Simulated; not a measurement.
# ZnFeSb, LDA +U with spin-orbit coupling: a self-consistent calculation at fixed positions

Program: an electronic-structure code (development build), plane waves with its own PAW datasets. The cell is strained, with displaced atoms. It was generated, and needn't be a real material.

## Input

Lengths are in Å, energies in eV and positions fractional. Keys for the starting density, mixing and convergence are left out.

```yaml
crystal:
  lattice:
    - [-0.01699, 2.79483, 2.811199]
    - [2.804473, 0.006651, 2.787558]
    - [2.815755, 2.782471, -0.004631]
  atoms:
    - { symbol: Zn, position: [0.747931, 0.736106, 0.810142] }
    - { symbol: Fe, position: [0.257482, 0.221689, 0.266728], spin: 4, spin_axis: [0.7113, 0.70289, -0.00117] }
    - { symbol: Sb, position: [0.978215, 0.041484, 0.039766] }
kpoints:
  mp_grid: { grid: [6, 6, 6], shift: [0.0, 0.0, 0.0] }
magnetization:
  noncollinear: true
  spin_orbit: true
scf:
  occupations: { method: fermi_dirac }
hamiltonian:
  pseudopotentials: { kind: paw_fr }
  xc: lda
  hubbard:
    sites: [{ species: Fe, l: d, u_eff: 4.12 }]
    projectors: all-electron-ortho-atomic
basis:
  ecutwfc: 420
```

## Result

- Free energy: -13998.9672 eV per cell, -4666.3224 eV per atom (its zero depends on the PAW datasets)
- Energy extrapolated to zero smearing: -13998.9471 eV per cell
- Valence electrons: 43
- k-points at the start of the run: 216
- Spin: spinor wavefunctions
- Total spin moment of the cell: about (0.7, -1.1, -1.7) μB

Electrons near each atom are the smooth valence density's integral over a sphere (radii in Å: Zn 1.40, Fe 1.40, Sb 1.40). The spheres may overlap, only waves up to 11 Å⁻¹ are summed, and the values aren't ionic charges. The spin moments are the program's own, under a smooth weight round each atom that overlaps its neighbours', so an atom can show some of a neighbour's spin and they needn't add up to the total.

| Atom | Electrons | Spin moment (x, y, z), μB |
|---|---|---|
| Zn 1 | 11.98 | 0.01, -0.01, -0.01 |
| Fe 2 | 16.24 | 0.63, -1.01, -1.52 |
| Sb 3 | 13.99 | 0.01, -0.02, -0.03 |

Eigenvalues of the Hubbard occupation matrices (spin and orbital together):

- Fe 2 3d: 0.10 0.12 0.73 0.79 0.83 0.91 0.91 0.93 0.96 0.96

Long-wave Fourier components of the smooth valence density, as its integral over the cell times exp(-iG·r), in electrons:

| h k l | d, Å | Re | Im |
|---|---|---|---|
| 1 0 0 | 3.256 | 8.69 | -1.95 |
| 0 0 1 | 3.236 | 11.1 | -6.16 |
| 1 1 1 | 3.230 | 6.01 | 0.10 |
| 0 1 0 | 3.219 | 10.4 | -5.55 |
| 0 1 1 | 2.818 | -11.5 | -2.67 |
| 1 1 0 | 2.801 | -10.7 | -3.33 |
| 1 0 1 | 2.785 | -10.1 | 3.61 |
| 1 0 -1 | 1.997 | 19.7 | 5.09 |
| 1 -1 0 | 1.983 | 19.8 | -0.14 |
| 2 1 1 | 1.982 | 20.0 | -3.15 |
| 1 1 2 | 1.979 | 18.0 | -7.84 |
| 1 2 1 | 1.977 | 19.0 | -2.87 |
| 0 1 -1 | 1.968 | 19.4 | 5.11 |
| 1 -1 -1 | 1.704 | 6.18 | 4.70 |

A later search on this cell and these settings reached a state 1.6 meV per atom lower, so the state above isn't the ground state.
